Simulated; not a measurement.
# Si2CeAg2, PBE0: a self-consistent calculation at fixed positions

Program: an electronic-structure code (development build), plane waves with its own PAW datasets. The cell matches entry 1509775 of the Crystallography Open Database, at 1.016 times its volume per atom.

## Input

Lengths are in Å, energies in eV and positions fractional. Keys for the starting density, mixing and convergence are left out.

```yaml
crystal:
  lattice:
    - [0.0, 4.269017, 0.0]
    - [4.269017, 0.0, 0.0]
    - [2.134508, 2.134508, -5.347579]
  atoms:
    - { symbol: Si, position: [0.378, 0.378, 0.244] }
    - { symbol: Si, position: [0.622, 0.622, 0.756] }
    - { symbol: Ce, position: [0.0, 0.0, 0.0] }
    - { symbol: Ag, position: [0.75, 0.25, 0.5] }
    - { symbol: Ag, position: [0.25, 0.75, 0.5] }
kpoints:
  mp_grid: { grid: [3, 3, 2], shift: [0, 0, 0] }
magnetization:
  spin_polarized: false
scf:
  occupations: { method: fermi_dirac }
hamiltonian:
  pseudopotentials: { kind: paw }
  xc: pbe0
basis:
  ecutwfc: 420
```

## Result

The hybrid ran on the mesh above. Its free energy and density were then corrected to a 5×5×4 mesh, by adding the change that a PBE run showed between the two meshes.

- Free energy: -23038.0793 eV per cell, -4607.6159 eV per atom (its zero depends on the PAW datasets)
- Valence electrons: 58
- k-points at the start of the run: 8
- Spin: not polarised

Electrons near each atom are the smooth valence density's integral over a sphere (radii in Å: Si 1.40, Ce 1.40, Ag 1.40). The spheres may overlap, only waves up to 11 Å⁻¹ are summed, and the values aren't ionic charges.

| Atom | Electrons |
|---|---|
| Si 1 | 3.41 |
| Si 2 | 3.41 |
| Ce 3 | 9.17 |
| Ag 4 | 18.34 |
| Ag 5 | 18.34 |

Long-wave Fourier components of the smooth valence density, as its integral over the cell times exp(-iG·r), in electrons:

| h k l | d, Å | Re | Im |
|---|---|---|---|
| 0 0 1 | 5.348 | -24.3 | 0.00 |
| 0 1 0 | 3.965 | 3.76 | 0.00 |
| 0 1 1 | 3.965 | 3.76 | 0.00 |
| 1 0 0 | 3.965 | 3.76 | 0.00 |
| 1 0 1 | 3.965 | 3.76 | 0.00 |
| 1 1 1 | 3.019 | -18.8 | 0.00 |
| 1 -1 0 | 3.019 | -18.8 | 0.00 |
| 0 1 -1 | 2.736 | 4.79 | 0.00 |
| 1 0 -1 | 2.736 | 4.79 | 0.00 |
| 0 1 2 | 2.736 | 4.78 | 0.00 |
| 1 0 2 | 2.736 | 4.78 | 0.00 |
| 0 0 2 | 2.674 | 25.1 | 0.00 |
| 1 1 0 | 2.629 | 26.2 | 0.00 |
| 1 1 2 | 2.629 | 26.2 | 0.00 |

This state isn't known to be the ground state.
